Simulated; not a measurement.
# Ge2N2Br2, LDA with spin-orbit coupling: a self-consistent calculation at fixed positions

Program: an electronic-structure code (development build), plane waves with its own PAW datasets. The cell is a known structure type with other elements put in, at an estimated volume, with no exact symmetry. It was generated, and needn't be a real material.

## Input

Lengths are in Å, energies in eV and positions fractional. Keys for the starting density, mixing and convergence are left out.

```yaml
crystal:
  lattice:
    - [4.17011327, 0.25178959, -0.01379088]
    - [0.2190619, 3.51579399, 0.06037544]
    - [-0.02915356, 0.14669788, 8.78340488]
  atoms:
    - { symbol: Ge, position: [0.027984, 0.421895, 0.114785] }
    - { symbol: Ge, position: [0.466828, 0.061677, 0.9164] }
    - { symbol: "N", position: [0.023177, 0.02624, 0.940551] }
    - { symbol: "N", position: [0.479769, 0.497757, 0.015552] }
    - { symbol: Br, position: [0.086257, 0.064564, 0.328521] }
    - { symbol: Br, position: [0.496545, 0.495054, 0.688509] }
kpoints:
  mp_grid: { grid: [4, 5, 2], shift: [0.5, 0.0, 0.0] }
magnetization:
  noncollinear: true
  spin_orbit: true
scf:
  occupations: { method: fermi_dirac }
hamiltonian:
  pseudopotentials: { kind: paw_fr }
  xc: lda
basis:
  ecutwfc: 420
```

## Result

- Free energy: -14565.0642 eV per cell, -2427.5107 eV per atom (its zero depends on the PAW datasets)
- Energy extrapolated to zero smearing: -14565.0395 eV per cell
- Valence electrons: 52
- k-points at the start of the run: 20
- Spin: spinor wavefunctions, with every site's spin moment under 0.01 μB

Electrons near each atom are the smooth valence density's integral over a sphere (radii in Å: Ge 1.40, N 1.02, Br 1.40). The spheres may overlap, only waves up to 11 Å⁻¹ are summed, and the values aren't ionic charges.

| Atom | Electrons |
|---|---|
| Ge 1 | 13.01 |
| Ge 2 | 13.60 |
| N 3 | 4.69 |
| N 4 | 4.81 |
| Br 5 | 6.09 |
| Br 6 | 6.03 |

Long-wave Fourier components of the smooth valence density, as its integral over the cell times exp(-iG·r), in electrons:

| h k l | d, Å | Re | Im |
|---|---|---|---|
| 0 0 1 | 8.779 | 25.1 | -0.42 |
| 0 0 2 | 4.390 | 8.37 | 1.17 |
| 1 0 0 | 4.146 | -0.51 | -7.66 |
| 1 0 -1 | 3.763 | 0.24 | 13.5 |
| 1 0 1 | 3.735 | -3.08 | -20.2 |
| 0 1 0 | 3.495 | -0.01 | -11.0 |
| 0 1 1 | 3.286 | -1.15 | -0.36 |
| 0 1 -1 | 3.209 | 2.94 | -13.0 |
| 1 0 -2 | 3.029 | -5.06 | 9.47 |
| 1 0 2 | 3.000 | -2.15 | -11.7 |
| 0 0 3 | 2.926 | 4.52 | 2.77 |
| 1 1 0 | 2.849 | -7.55 | -3.69 |
| 0 1 2 | 2.781 | 2.66 | 19.5 |
| 1 1 1 | 2.728 | -13.8 | 2.61 |

This state isn't known to be the ground state.
